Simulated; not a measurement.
# Pd2Th4, a composed functional: a self-consistent calculation at fixed positions

Program: an electronic-structure code (development build), plane waves with its own PAW datasets. The cell is strained, with displaced atoms. It was generated, and needn't be a real material.

## Input

Lengths are in Å, energies in eV and positions fractional. Keys for the starting density, mixing and convergence are left out.

```yaml
crystal:
  lattice:
    - [-0.012414, -0.006739, 6.058785]
    - [3.688166, -3.702294, 3.025885]
    - [3.682257, 3.683971, -3.041231]
  atoms:
    - { symbol: Pd, position: [0.258446, 0.010602, 0.005872] }
    - { symbol: Pd, position: [0.736902, 0.994796, 0.98598] }
    - { symbol: Th, position: [0.667894, 0.492097, 0.801673] }
    - { symbol: Th, position: [0.173363, 0.16589, 0.48884] }
    - { symbol: Th, position: [0.341043, 0.492237, 0.191741] }
    - { symbol: Th, position: [0.845533, 0.799444, 0.489104] }
kpoints:
  mp_grid: { grid: [4, 4, 4], shift: [0.0, 0.5, 0.0] }
magnetization:
  spin_polarized: false
scf:
  occupations: { method: fermi_dirac, width: 0.0189 }
  lower_state_search: "off"
hamiltonian:
  pseudopotentials: { kind: paw }
  xc: { exchange: { rpbe: 0.39, b88: 0.61 }, correlation: pbe }
basis:
  ecutwfc: 420
```

## Result

- Free energy: -67063.0198 eV per cell, -11177.1700 eV per atom (its zero depends on the PAW datasets)
- Energy extrapolated to zero smearing: -67063.0153 eV per cell
- Valence electrons: 84
- k-points at the start of the run: 32
- Spin: not polarised

Electrons near each atom are the smooth valence density's integral over a sphere (radii in Å: Pd 1.40, Th 1.40). The spheres may overlap, only waves up to 11 Å⁻¹ are summed, and the values aren't ionic charges.

| Atom | Electrons |
|---|---|
| Pd 1 | 17.34 |
| Pd 2 | 17.33 |
| Th 3 | 8.58 |
| Th 4 | 8.57 |
| Th 5 | 8.59 |
| Th 6 | 8.56 |

Long-wave Fourier components of the smooth valence density, as the integral over the cell of the density times exp(-iG·r), in electrons:

| h k l | d, Å | Re | Im |
|---|---|---|---|
| 0 1 0 | 5.228 | 21.3 | -0.61 |
| 0 0 1 | 5.202 | 20.2 | -0.22 |
| 1 0 -1 | 4.690 | 1.64 | 0.52 |
| 1 1 -1 | 4.688 | -2.48 | -0.12 |
| 1 0 0 | 4.678 | -2.09 | -0.27 |
| 1 1 0 | 4.671 | -4.31 | -0.25 |
| 0 1 -1 | 3.690 | 18.8 | -1.43 |
| 0 1 1 | 3.685 | 18.7 | -0.81 |
| 2 1 -1 | 3.029 | -8.10 | -0.51 |
| 1 -1 -1 | 2.904 | -10.1 | 2.06 |
| 1 2 -1 | 2.902 | 8.88 | 0.93 |
| 1 -1 0 | 2.902 | 10.0 | -1.44 |
| 1 1 -2 | 2.898 | -10.3 | 0.48 |
| 1 0 -2 | 2.897 | 11.3 | -1.22 |

This state isn't known to be the ground state.
